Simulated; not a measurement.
# CoS4Ni2Ge, HSE06: a self-consistent calculation at fixed positions

Program: an electronic-structure code (development build), plane waves with its own PAW datasets. The cell is a known structure type with other elements put in, at an estimated volume. It was generated, and needn't be a real material.

## Input

Lengths are in Å, energies in eV and positions fractional. Keys for the starting density, mixing and convergence are left out.

```yaml
crystal:
  lattice:
    - [0.0, 5.262717, 0.0]
    - [5.262717, 0.0, 0.0]
    - [2.631358, 2.631358, -5.202842]
  atoms:
    - { symbol: Co, position: [0.0, 0.0, 0.0] }
    - { symbol: S, position: [0.387, 0.387, 0.736] }
    - { symbol: S, position: [0.613, 0.123, 0.264] }
    - { symbol: S, position: [0.877, 0.877, 0.736] }
    - { symbol: S, position: [0.123, 0.613, 0.264] }
    - { symbol: Ni, position: [0.75, 0.25, 0.5] }
    - { symbol: Ni, position: [0.25, 0.75, 0.5] }
    - { symbol: Ge, position: [0.5, 0.5, 0.0] }
kpoints:
  mp_grid: { grid: [2, 2, 2], shift: [0, 0, 0] }
magnetization:
  spin_polarized: false
scf:
  occupations: { method: gaussian, width: 0.0184 }
hamiltonian:
  pseudopotentials: { kind: paw }
  xc: hse06
basis:
  ecutwfc: 420
```

## Result

The hybrid ran on the mesh above. Its free energy and density were then corrected to a 4×4×4 mesh, by adding the change that a PBE run showed between the two meshes.

- Free energy: -24706.2130 eV per cell, -3088.2766 eV per atom (its zero depends on the PAW datasets)
- Valence electrons: 91
- k-points at the start of the run: 4
- Spin: not polarised

Electrons near each atom are the smooth valence density's integral over a sphere (radii in Å: Co 1.39, S 1.32, Ni 1.38, Ge 1.40). The spheres may overlap, only waves up to 11 Å⁻¹ are summed, and the values aren't ionic charges.

| Atom | Electrons |
|---|---|
| Co 1 | 16.61 |
| S 2 | 5.47 |
| S 3 | 5.47 |
| S 4 | 5.47 |
| S 5 | 5.47 |
| Ni 6 | 18.05 |
| Ni 7 | 18.05 |
| Ge 8 | 13.25 |

Long-wave Fourier components of the smooth valence density, as its integral over the cell times exp(-iG·r), in electrons:

| h k l | d, Å | Re | Im |
|---|---|---|---|
| 0 0 1 | 5.203 | -6.96 | 0.00 |
| 0 1 0 | 4.696 | 2.87 | 0.00 |
| 0 1 1 | 4.696 | 2.87 | 0.00 |
| 1 0 0 | 4.696 | 2.87 | 0.00 |
| 1 0 1 | 4.696 | 2.87 | 0.00 |
| 1 1 1 | 3.721 | -5.39 | 0.00 |
| 1 -1 0 | 3.721 | -5.39 | 0.00 |
| 1 1 2 | 3.027 | 49.7 | -10.4 |
| 1 1 0 | 3.027 | 49.7 | 10.4 |
| 1 -1 1 | 3.027 | 49.7 | 10.4 |
| 1 -1 -1 | 3.027 | 49.7 | -10.4 |
| 0 1 2 | 2.896 | 3.24 | 0.00 |
| 0 1 -1 | 2.896 | 3.24 | 0.00 |
| 1 0 2 | 2.896 | 3.24 | 0.00 |

This state isn't known to be the ground state.
